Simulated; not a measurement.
# In4Tl4S7Se, PBE: a self-consistent calculation at fixed positions

Program: an electronic-structure code (development build), plane waves with its own PAW datasets. The cell is a crystal's, with a point defect. It was generated, and needn't be a real material.

## Input

Lengths are in Å, energies in eV and positions fractional. Keys for the starting density, mixing and convergence are left out.

```yaml
crystal:
  lattice:
    - [0.041813, -3.414938, 6.469318]
    - [2.25088, -3.657536, -6.854384]
    - [8.234886, -2.008504, 3.102731]
  atoms:
    - { symbol: In, position: [0.007533, 0.009392, 0.497678] }
    - { symbol: In, position: [0.982361, 0.480818, 0.501618] }
    - { symbol: In, position: [0.491478, 0.993726, 0.495753] }
    - { symbol: In, position: [0.503585, 0.509966, 0.485771] }
    - { symbol: Tl, position: [0.01603, 0.997862, 0.995091] }
    - { symbol: Tl, position: [0.00694, 0.491119, 0.004779] }
    - { symbol: Tl, position: [0.489308, 0.988435, 0.004716] }
    - { symbol: Tl, position: [0.498613, 0.502248, 0.00365] }
    - { symbol: S, position: [0.053097, 0.273478, 0.679455] }
    - { symbol: S, position: [0.05225, 0.771499, 0.682566] }
    - { symbol: S, position: [0.547893, 0.270071, 0.678074] }
    - { symbol: S, position: [0.532655, 0.765037, 0.689984] }
    - { symbol: Se, position: [0.471623, 0.231199, 0.305063] }
    - { symbol: S, position: [0.461483, 0.731, 0.319618] }
    - { symbol: S, position: [0.962576, 0.221932, 0.326009] }
    - { symbol: S, position: [0.954311, 0.726634, 0.311126] }
kpoints:
  mp_grid: { grid: [4, 3, 3], shift: [0.0, 0.0, 0.5] }
magnetization:
  spin_polarized: false
scf:
  occupations: { method: fermi_dirac }
  lower_state_search: "off"
hamiltonian:
  pseudopotentials: { kind: paw }
  xc: pbe
basis:
  ecutwfc: 420
```

## Result

- Free energy: -79957.2590 eV per cell, -4997.3287 eV per atom (its zero depends on the PAW datasets)
- Energy extrapolated to zero smearing: -79957.2544 eV per cell
- Valence electrons: 162
- k-points at the start of the run: 19
- Spin: not polarised

Electrons near each atom are the smooth valence density's integral over a sphere (radii in Å: In 1.40, Tl 1.40, S 1.32, Se 1.40). The spheres may overlap, only waves up to 11 Å⁻¹ are summed, and the values aren't ionic charges.

| Atom | Electrons |
|---|---|
| In 1 | 11.56 |
| In 2 | 11.57 |
| In 3 | 11.61 |
| In 4 | 11.61 |
| Tl 5 | 11.16 |
| Tl 6 | 11.17 |
| Tl 7 | 11.16 |
| Tl 8 | 11.16 |
| S 9 | 5.39 |
| S 10 | 5.38 |
| S 11 | 5.42 |
| S 12 | 5.33 |
| Se 13 | 15.20 |
| S 14 | 5.38 |
| S 15 | 5.41 |
| S 16 | 5.38 |

Long-wave Fourier components of the smooth valence density, as its integral over the cell times exp(-iG·r), in electrons:

| h k l | d, Å | Re | Im |
|---|---|---|---|
| 0 0 1 | 7.634 | -21.2 | -11.1 |
| 1 -1 0 | 6.444 | 0.28 | -8.74 |
| 0 1 0 | 6.338 | 1.10 | -9.72 |
| 0 1 1 | 6.117 | -9.38 | 4.59 |
| 1 0 1 | 6.073 | 2.23 | 8.43 |
| 1 -1 1 | 5.775 | -9.20 | 1.04 |
| 1 0 0 | 5.231 | -9.55 | -3.78 |
| 1 0 2 | 4.385 | 7.94 | -6.90 |
| 1 -1 -1 | 4.364 | 8.83 | 3.32 |
| 0 1 -1 | 4.175 | 8.02 | 4.86 |
| 1 -2 0 | 4.036 | 8.71 | -3.54 |
| 0 1 2 | 3.988 | 4.36 | 7.04 |
| 0 0 2 | 3.817 | 43.0 | 6.54 |
| 1 -1 2 | 3.774 | 3.93 | 11.2 |

This state isn't known to be the ground state.
